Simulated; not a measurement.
# B2Os3Lu, RPBE: a self-consistent calculation at fixed positions

Program: an electronic-structure code (development build), plane waves with its own PAW datasets. The cell is strained, with displaced atoms. It was generated, and needn't be a real material.

## Input

Lengths are in Å, energies in eV and positions fractional. Keys for the starting density, mixing and convergence are left out.

```yaml
crystal:
  lattice:
    - [5.284753, -0.030988, -0.026134]
    - [-2.669213, 4.66382, 0.08631]
    - [-0.014679, 0.047504, 3.079413]
  atoms:
    - { symbol: B, position: [0.350523, 0.695878, 0.031204] }
    - { symbol: B, position: [0.699941, 0.335497, 0.007829] }
    - { symbol: Os, position: [0.520437, 0.013562, 0.490842] }
    - { symbol: Os, position: [0.454004, 0.459603, 0.496788] }
    - { symbol: Os, position: [0.032699, 0.52393, 0.55045] }
    - { symbol: Lu, position: [0.038762, 0.021277, 0.983161] }
kpoints:
  mp_grid: { grid: [4, 4, 6], shift: [0.5, 0.5, 0.5] }
magnetization:
  spin_polarized: false
scf:
  occupations: { method: methfessel_paxton, width: 0.0731 }
  lower_state_search: "off"
hamiltonian:
  pseudopotentials: { kind: paw }
  xc: rpbe
basis:
  ecutwfc: 420
```

## Result

- Free energy: -49252.1203 eV per cell, -8208.6867 eV per atom (its zero depends on the PAW datasets)
- Energy extrapolated to zero smearing: -49252.1202 eV per cell
- Valence electrons: 79
- k-points at the start of the run: 48
- Spin: not polarised

Electrons near each atom are the smooth valence density's integral over a sphere (radii in Å: B 1.15, Os 1.40, Lu 1.40). The spheres may overlap, only waves up to 11 Å⁻¹ are summed, and the values aren't ionic charges.

| Atom | Electrons |
|---|---|
| B 1 | 3.56 |
| B 2 | 3.37 |
| Os 3 | 15.48 |
| Os 4 | 15.36 |
| Os 5 | 15.54 |
| Lu 6 | 23.15 |

Long-wave Fourier components of the smooth valence density, as its integral over the cell times exp(-iG·r), in electrons:

| h k l | d, Å | Re | Im |
|---|---|---|---|
| 0 1 0 | 4.646 | 6.94 | -4.95 |
| 1 -1 0 | 4.616 | 5.73 | -0.47 |
| 1 0 0 | 4.571 | 6.26 | -9.23 |
| 0 0 1 | 3.078 | -7.26 | 3.67 |
| 1 -2 0 | 2.686 | 10.2 | 2.63 |
| 1 1 0 | 2.659 | 8.44 | 2.12 |
| 2 -1 0 | 2.642 | 9.55 | -7.79 |
| 0 1 1 | 2.604 | 21.5 | -1.44 |
| 1 -1 -1 | 2.590 | 21.2 | -2.33 |
| 1 0 1 | 2.562 | 22.5 | 3.83 |
| 1 0 -1 | 2.545 | 20.8 | -5.53 |
| 1 -1 1 | 2.534 | 21.2 | -2.87 |
| 0 1 -1 | 2.530 | 21.1 | 0.40 |
| 0 2 0 | 2.323 | 31.2 | -3.50 |

This state isn't known to be the ground state.
